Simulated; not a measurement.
# RbAlF4, r2SCAN: a self-consistent calculation at fixed positions

Program: an electronic-structure code (development build), plane waves with its own PAW datasets. The cell is strained, with displaced atoms. It was generated, and needn't be a real material.

## Input

Lengths are in Å, energies in eV and positions fractional. Keys for the starting density, mixing and convergence are left out.

```yaml
crystal:
  lattice:
    - [3.744036, 0.044608, -0.047476]
    - [0.044608, 3.675328, -0.036933]
    - [-0.081832, -0.063659, 6.407229]
  atoms:
    - { symbol: Rb, position: [0.528703, 0.463385, 0.502132] }
    - { symbol: Al, position: [0.016219, 0.06306, 0.97459] }
    - { symbol: F, position: [0.495456, 0.997403, 0.993344] }
    - { symbol: F, position: [0.95003, 0.495299, 0.979203] }
    - { symbol: F, position: [0.994514, 0.972874, 0.261565] }
    - { symbol: F, position: [0.985646, 0.956274, 0.75108] }
kpoints:
  mp_grid: { grid: [5, 5, 3], shift: [0.0, 0.0, 0.5] }
magnetization:
  spin_polarized: false
scf:
  occupations: { method: fermi_dirac }
  lower_state_search: "off"
hamiltonian:
  pseudopotentials: { kind: paw }
  xc: r2scan
basis:
  ecutwfc: 500
```

## Result

- Free energy: -7065.8102 eV per cell, -1177.6350 eV per atom (its zero depends on the PAW datasets)
- Energy extrapolated to zero smearing: -7065.8102 eV per cell
- Valence electrons: 40
- k-points at the start of the run: 38
- Spin: not polarised

Electrons near each atom are the smooth valence density's integral over a sphere (radii in Å: Rb 1.40, Al 1.40, F 0.96). The spheres may overlap, only waves up to 11 Å⁻¹ are summed, and the values aren't ionic charges.

| Atom | Electrons |
|---|---|
| Rb 1 | 7.44 |
| Al 2 | 6.31 |
| F 3 | 6.82 |
| F 4 | 6.88 |
| F 5 | 6.76 |
| F 6 | 6.92 |

Long-wave Fourier components of the smooth valence density, as its integral over the cell times exp(-iG·r), in electrons:

| h k l | d, Å | Re | Im |
|---|---|---|---|
| 0 0 1 | 6.405 | 7.57 | 1.51 |
| 1 0 0 | 3.742 | 7.51 | 3.33 |
| 0 1 0 | 3.674 | 7.50 | 1.08 |
| 1 0 -1 | 3.267 | 4.89 | 0.20 |
| 0 1 -1 | 3.214 | 5.02 | 1.26 |
| 0 0 2 | 3.202 | 4.71 | 2.96 |
| 1 0 1 | 3.196 | 3.65 | 1.20 |
| 0 1 1 | 3.160 | 3.89 | 0.06 |
| 1 1 0 | 2.653 | 3.59 | 0.91 |
| 1 -1 0 | 2.591 | 3.33 | -4.35 |
| 1 1 -1 | 2.479 | -12.3 | -1.32 |
| 1 0 -2 | 2.464 | -12.7 | -0.53 |
| 0 1 -2 | 2.438 | -12.1 | -3.06 |
| 1 1 1 | 2.424 | -13.0 | -3.03 |

This state isn't known to be the ground state.
